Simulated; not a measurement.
# PdCs2I6, r2SCAN0: a self-consistent calculation at fixed positions

Program: an electronic-structure code (development build), plane waves with its own PAW datasets. The cell matches entry 4300058 of the Crystallography Open Database, at 1.003 times its volume per atom.

## Input

Lengths are in Å, energies in eV and positions fractional. Keys for the starting density, mixing and convergence are left out.

```yaml
crystal:
  lattice:
    - [-4.497463, 4.497463, 4.624074]
    - [4.497463, -4.497463, 4.624074]
    - [4.497463, 4.497463, -4.624074]
  atoms:
    - { symbol: Pd, position: [0.0, 0.0, 0.0] }
    - { symbol: Cs, position: [0.75, 0.25, 0.5] }
    - { symbol: Cs, position: [0.25, 0.75, 0.5] }
    - { symbol: I, position: [0.79379, 0.79379, 0.58758] }
    - { symbol: I, position: [0.79379, 0.20621, 0.0] }
    - { symbol: I, position: [0.20621, 0.20621, 0.41242] }
    - { symbol: I, position: [0.20621, 0.79379, 0.0] }
    - { symbol: I, position: [0.65006, 0.65006, 0.0] }
    - { symbol: I, position: [0.34994, 0.34994, 0.0] }
kpoints:
  mp_grid: { grid: [2, 2, 2], shift: [0, 0, 0] }
magnetization:
  spin_polarized: false
scf:
  occupations: { method: gaussian, width: 0.0648 }
hamiltonian:
  pseudopotentials: { kind: paw }
  xc: r2scan0
basis:
  ecutwfc: 500
```

## Result

The hybrid ran on the mesh above. Its free energy and density were then corrected to a 3×3×3 mesh, by adding the change that an r2SCAN run showed between the two meshes.

- Free energy: -63534.4844 eV per cell, -7059.3872 eV per atom (its zero depends on the PAW datasets)
- Valence electrons: 138
- k-points at the start of the run: 4
- Spin: not polarised

Electrons near each atom are the smooth valence density's integral over a sphere (radii in Å: Pd 1.40, Cs 1.40, I 1.40). The spheres may overlap, only waves up to 11 Å⁻¹ are summed, and the values aren't ionic charges.

| Atom | Electrons |
|---|---|
| Pd 1 | 17.32 |
| Cs 2 | 6.68 |
| Cs 3 | 6.68 |
| I 4 | 15.12 |
| I 5 | 15.12 |
| I 6 | 15.12 |
| I 7 | 15.12 |
| I 8 | 15.00 |
| I 9 | 15.00 |

Long-wave Fourier components of the smooth valence density, as its integral over the cell times exp(-iG·r), in electrons:

| h k l | d, Å | Re | Im |
|---|---|---|---|
| 0 1 0 | 6.448 | 15.0 | 0.00 |
| 0 1 -1 | 6.448 | 15.0 | 0.00 |
| 1 0 0 | 6.448 | 15.0 | 0.00 |
| 1 0 -1 | 6.448 | 15.0 | 0.00 |
| 1 -1 0 | 6.360 | 36.8 | 0.00 |
| 0 0 1 | 6.360 | 36.8 | 0.00 |
| 1 1 -1 | 4.624 | 49.1 | 0.00 |
| 1 -1 -1 | 4.497 | 6.01 | 0.00 |
| 1 -1 1 | 4.497 | 6.01 | 0.00 |
| 0 2 -1 | 3.740 | 18.0 | 0.00 |
| 1 1 0 | 3.740 | 18.0 | 0.00 |
| 1 1 -2 | 3.740 | 18.0 | 0.00 |
| 2 0 -1 | 3.740 | 18.0 | 0.00 |
| 0 1 1 | 3.689 | -11.5 | 0.00 |

This state isn't known to be the ground state.
